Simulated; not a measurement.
# Cs3Re9Sb2, PBE: a self-consistent calculation at fixed positions

Program: an electronic-structure code (development build), plane waves with its own PAW datasets. The cell is a known structure type with other elements put in, then strained and with its atoms displaced. It was generated, and needn't be a real material.

## Input

Lengths are in Å, energies in eV and positions fractional. Keys for the starting density, mixing and convergence are left out.

```yaml
crystal:
  lattice:
    - [3.466925, 6.0519, 0.018005]
    - [-3.358432, 5.989262, -0.167504]
    - [0.228004, -0.106086, 8.703358]
  atoms:
    - { symbol: Cs, position: [0.67803, 0.656091, 0.654475] }
    - { symbol: Cs, position: [0.37912, 0.296298, 0.369812] }
    - { symbol: Cs, position: [0.020111, 0.030635, 0.031022] }
    - { symbol: Re, position: [0.49103, 0.998386, 0.002278] }
    - { symbol: Re, position: [0.469022, 0.573276, 0.991567] }
    - { symbol: Re, position: [0.019754, 0.479538, 0.996859] }
    - { symbol: Sb, position: [0.661547, 0.695925, 0.169633] }
    - { symbol: Sb, position: [0.303453, 0.397011, 0.83425] }
    - { symbol: Re, position: [0.196892, 0.692209, 0.644092] }
    - { symbol: Re, position: [0.141488, 0.140423, 0.636958] }
    - { symbol: Re, position: [0.709387, 0.174772, 0.662503] }
    - { symbol: Re, position: [0.824633, 0.317473, 0.339363] }
    - { symbol: Re, position: [0.354184, 0.795791, 0.356842] }
    - { symbol: Re, position: [0.879234, 0.808109, 0.341034] }
kpoints:
  mp_grid: { grid: [3, 3, 2], shift: [0.5, 0.5, 0.0] }
magnetization:
  spin_polarized: false
scf:
  occupations: { method: fermi_dirac }
  lower_state_search: "off"
hamiltonian:
  pseudopotentials: { kind: paw }
  xc: pbe
basis:
  ecutwfc: 420
```

## Result

- Free energy: -127753.2463 eV per cell, -9125.2319 eV per atom (its zero depends on the PAW datasets)
- Energy extrapolated to zero smearing: -127752.7384 eV per cell
- Valence electrons: 192
- k-points at the start of the run: 10
- Spin: not polarised

Electrons near each atom are the smooth valence density's integral over a sphere (radii in Å: Cs 1.40, Re 1.40, Sb 1.40). The spheres may overlap, only waves up to 11 Å⁻¹ are summed, and the values aren't ionic charges.

| Atom | Electrons |
|---|---|
| Cs 1 | 6.76 |
| Cs 2 | 6.75 |
| Cs 3 | 6.76 |
| Re 4 | 13.43 |
| Re 5 | 13.55 |
| Re 6 | 13.66 |
| Sb 7 | 14.05 |
| Sb 8 | 13.95 |
| Re 9 | 13.31 |
| Re 10 | 13.13 |
| Re 11 | 13.12 |
| Re 12 | 13.14 |
| Re 13 | 13.30 |
| Re 14 | 13.21 |

Long-wave Fourier components of the smooth valence density, as its integral over the cell times exp(-iG·r), in electrons:

| h k l | d, Å | Re | Im |
|---|---|---|---|
| 0 0 1 | 8.692 | 4.90 | -1.17 |
| 1 1 0 | 6.018 | 2.22 | -8.26 |
| 1 0 0 | 5.981 | -8.44 | -4.96 |
| 0 1 0 | 5.884 | -12.6 | 9.71 |
| 0 1 -1 | 5.011 | -39.5 | 6.41 |
| 1 0 1 | 5.009 | 10.4 | -1.63 |
| 1 1 -1 | 5.008 | -3.19 | -8.91 |
| 1 1 1 | 4.890 | -43.4 | 5.90 |
| 1 0 -1 | 4.850 | -40.9 | -5.31 |
| 0 1 1 | 4.745 | 8.01 | -0.32 |
| 0 0 2 | 4.346 | 3.07 | -0.68 |
| 0 1 -2 | 3.598 | -4.95 | 11.0 |
| 1 0 2 | 3.575 | 3.06 | -14.6 |
| 1 1 -2 | 3.567 | 5.67 | -3.57 |

This state isn't known to be the ground state.
